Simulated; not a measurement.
# F6MnRb2Na, a composed functional: a self-consistent calculation at fixed positions

Program: an electronic-structure code (development build), plane waves with its own PAW datasets. The cell is strained, with displaced atoms. It was generated, and needn't be a real material.

## Input

Lengths are in Å, energies in eV and positions fractional. Keys for the starting density, mixing and convergence are left out.

```yaml
crystal:
  lattice:
    - [0.046306, 5.887009, -0.058759]
    - [5.971991, 0.046306, -0.128316]
    - [3.10308, 3.009671, -4.401953]
  atoms:
    - { symbol: F, position: [0.233829, 0.239137, 0.532199] }
    - { symbol: F, position: [0.770511, 0.81033, 0.451427] }
    - { symbol: Mn, position: [0.007618, 0.020343, 0.978454] }
    - { symbol: Rb, position: [0.741116, 0.281359, 0.517105] }
    - { symbol: Rb, position: [0.266309, 0.753747, 0.506722] }
    - { symbol: F, position: [0.218651, 0.228372, 0.984354] }
    - { symbol: F, position: [0.201466, 0.783728, 0.992611] }
    - { symbol: F, position: [0.756779, 0.768523, 0.972525] }
    - { symbol: F, position: [0.766284, 0.240215, 0.026077] }
    - { symbol: Na, position: [0.475564, 0.47708, 0.017496] }
kpoints:
  mp_grid: { grid: [4, 4, 4], shift: [0.0, 0.5, 0.5] }
magnetization:
  spin_polarized: false
scf:
  occupations: { method: fermi_dirac, width: 0.0349 }
  lower_state_search: "off"
hamiltonian:
  pseudopotentials: { kind: paw }
  xc: { exchange: { rpbe: 0.82, rpw86: 0.18 }, correlation: pbesol }
basis:
  ecutwfc: 420
```

## Result

- Free energy: -16861.3994 eV per cell, -1686.1399 eV per atom (its zero depends on the PAW datasets)
- Energy extrapolated to zero smearing: -16861.3388 eV per cell
- Valence electrons: 84
- k-points at the start of the run: 32
- Spin: not polarised

Electrons near each atom are the smooth valence density's integral over a sphere (radii in Å: F 0.96, Mn 1.40, Rb 1.40, Na 1.40). The spheres may overlap, only waves up to 11 Å⁻¹ are summed, and the values aren't ionic charges.

| Atom | Electrons |
|---|---|
| F 1 | 6.72 |
| F 2 | 6.69 |
| Mn 3 | 15.50 |
| Rb 4 | 7.48 |
| Rb 5 | 7.48 |
| F 6 | 6.76 |
| F 7 | 6.75 |
| F 8 | 6.69 |
| F 9 | 6.72 |
| Na 10 | 8.43 |

Long-wave Fourier components of the smooth valence density, as the integral over the cell of the density times exp(-iG·r), in electrons:

| h k l | d, Å | Re | Im |
|---|---|---|---|
| 0 1 1 | 5.006 | 8.33 | -0.37 |
| 1 0 1 | 4.904 | 12.2 | 1.25 |
| 1 0 0 | 4.815 | 9.50 | -1.23 |
| 0 1 0 | 4.809 | 9.91 | -3.05 |
| 0 0 1 | 4.305 | 20.4 | 2.04 |
| 1 1 1 | 4.222 | 20.6 | -1.31 |
| 1 -1 0 | 4.159 | 21.2 | 0.56 |
| 1 1 2 | 3.083 | 14.7 | -5.06 |
| 1 -1 -1 | 3.016 | 14.7 | -2.71 |
| 0 2 1 | 2.984 | 13.6 | -4.61 |
| 1 -1 1 | 2.967 | 15.5 | 0.68 |
| 1 1 0 | 2.950 | 14.5 | 0.17 |
| 2 0 1 | 2.943 | 15.9 | -3.47 |
| 0 1 2 | 2.631 | -1.03 | 2.54 |

This state isn't known to be the ground state. Spin polarisation was switched off, and a magnetic state may lie much lower.
